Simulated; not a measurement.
# Cr4S7SeCd2, r2SCAN +U: a self-consistent calculation at fixed positions

Program: an electronic-structure code (development build), plane waves with its own PAW datasets. The cell is a crystal's, with a point defect. It was generated, and needn't be a real material.

## Input

Lengths are in Å, energies in eV and positions fractional. Keys for the starting density, mixing and convergence are left out.

```yaml
crystal:
  lattice:
    - [-0.004457, 5.133585, 5.091292]
    - [5.100514, 0.003395, 5.08344]
    - [5.092601, 5.117819, 0.011308]
  atoms:
    - { symbol: Cr, position: [0.607945, 0.643212, 0.614724], spin: 3.0 }
    - { symbol: Cr, position: [0.133222, 0.612099, 0.63164], spin: 3.0 }
    - { symbol: Cr, position: [0.607809, 0.626094, 0.130696], spin: 3.0 }
    - { symbol: Cr, position: [0.610272, 0.121064, 0.620429], spin: 3.0 }
    - { symbol: S, position: [0.388263, 0.401253, 0.389404], spin: 0.0 }
    - { symbol: S, position: [0.402219, 0.847705, 0.892939], spin: 0.0 }
    - { symbol: S, position: [0.394682, 0.393565, 0.834505], spin: 0.0 }
    - { symbol: S, position: [0.865136, 0.418976, 0.850395], spin: 0.0 }
    - { symbol: S, position: [0.831049, 0.398708, 0.360613], spin: 0.0 }
    - { symbol: S, position: [0.852794, 0.86492, 0.866952], spin: 0.0 }
    - { symbol: Se, position: [0.355313, 0.820196, 0.418516], spin: 0.0 }
    - { symbol: S, position: [0.835539, 0.860841, 0.446182], spin: 0.0 }
    - { symbol: Cd, position: [0.999753, 0.009656, 0.991947], spin: 0.0 }
    - { symbol: Cd, position: [0.23127, 0.284955, 0.237268], spin: 0.0 }
kpoints:
  mp_grid: { grid: [3, 3, 3], shift: [0.0, 0.5, 0.5] }
magnetization:
  spin_polarized: true
scf:
  occupations: { method: gaussian, width: 0.0158 }
  lower_state_search: "off"
hamiltonian:
  pseudopotentials: { kind: paw }
  xc: r2scan
  hubbard:
    projectors: all-electron-ortho-atomic
    sites: [{ species: Cr, l: d, u_eff: 6.3 }]
basis:
  ecutwfc: 500
```

## Result

- Free energy: -41884.4706 eV per cell, -2991.7479 eV per atom (its zero depends on the PAW datasets)
- Energy extrapolated to zero smearing: -41884.4706 eV per cell
- Valence electrons: 154
- k-points at the start of the run: 14
- Spin: collinear
- Total spin moment of the cell: about 12.0 μB

Electrons near each atom are the smooth valence density's integral over a sphere (radii in Å: Cr 1.40, S 1.32, Se 1.40, Cd 1.40). The spheres may overlap, only waves up to 11 Å⁻¹ are summed, and the values aren't ionic charges. The spin moments are the program's own, from other spheres that don't overlap.

| Atom | Electrons | Spin moment, μB |
|---|---|---|
| Cr 1 | 13.40 | 3.15 |
| Cr 2 | 13.63 | 2.98 |
| Cr 3 | 13.55 | 3.07 |
| Cr 4 | 13.33 | 3.11 |
| S 5 | 5.62 | -0.21 |
| S 6 | 5.56 | -0.23 |
| S 7 | 5.56 | -0.22 |
| S 8 | 5.50 | -0.22 |
| S 9 | 5.51 | -0.24 |
| S 10 | 5.45 | -0.26 |
| Se 11 | 15.48 | -0.21 |
| S 12 | 5.56 | -0.23 |
| Cd 13 | 18.87 | -0.01 |
| Cd 14 | 18.87 | -0.01 |

Long-wave Fourier components of the smooth valence density, as its integral over the cell times exp(-iG·r), in electrons:

| h k l | d, Å | Re | Im |
|---|---|---|---|
| 1 0 0 | 5.901 | -9.88 | -7.57 |
| 1 1 1 | 5.895 | -10.3 | -0.18 |
| 0 1 0 | 5.889 | -3.66 | 12.7 |
| 0 0 1 | 5.877 | -10.5 | -0.79 |
| 1 0 1 | 5.124 | 5.09 | 7.22 |
| 0 1 1 | 5.099 | 0.01 | -6.91 |
| 1 1 0 | 5.082 | 5.07 | -7.56 |
| 1 -1 0 | 3.619 | 21.0 | 12.4 |
| 2 1 1 | 3.615 | 38.6 | 7.87 |
| 1 1 2 | 3.610 | 39.2 | 2.13 |
| 0 1 -1 | 3.601 | 23.1 | -13.1 |
| 1 2 1 | 3.601 | 23.2 | -8.96 |
| 1 0 -1 | 3.598 | 38.6 | 2.87 |
| 2 0 1 | 3.091 | 27.5 | 22.4 |

This state isn't known to be the ground state.
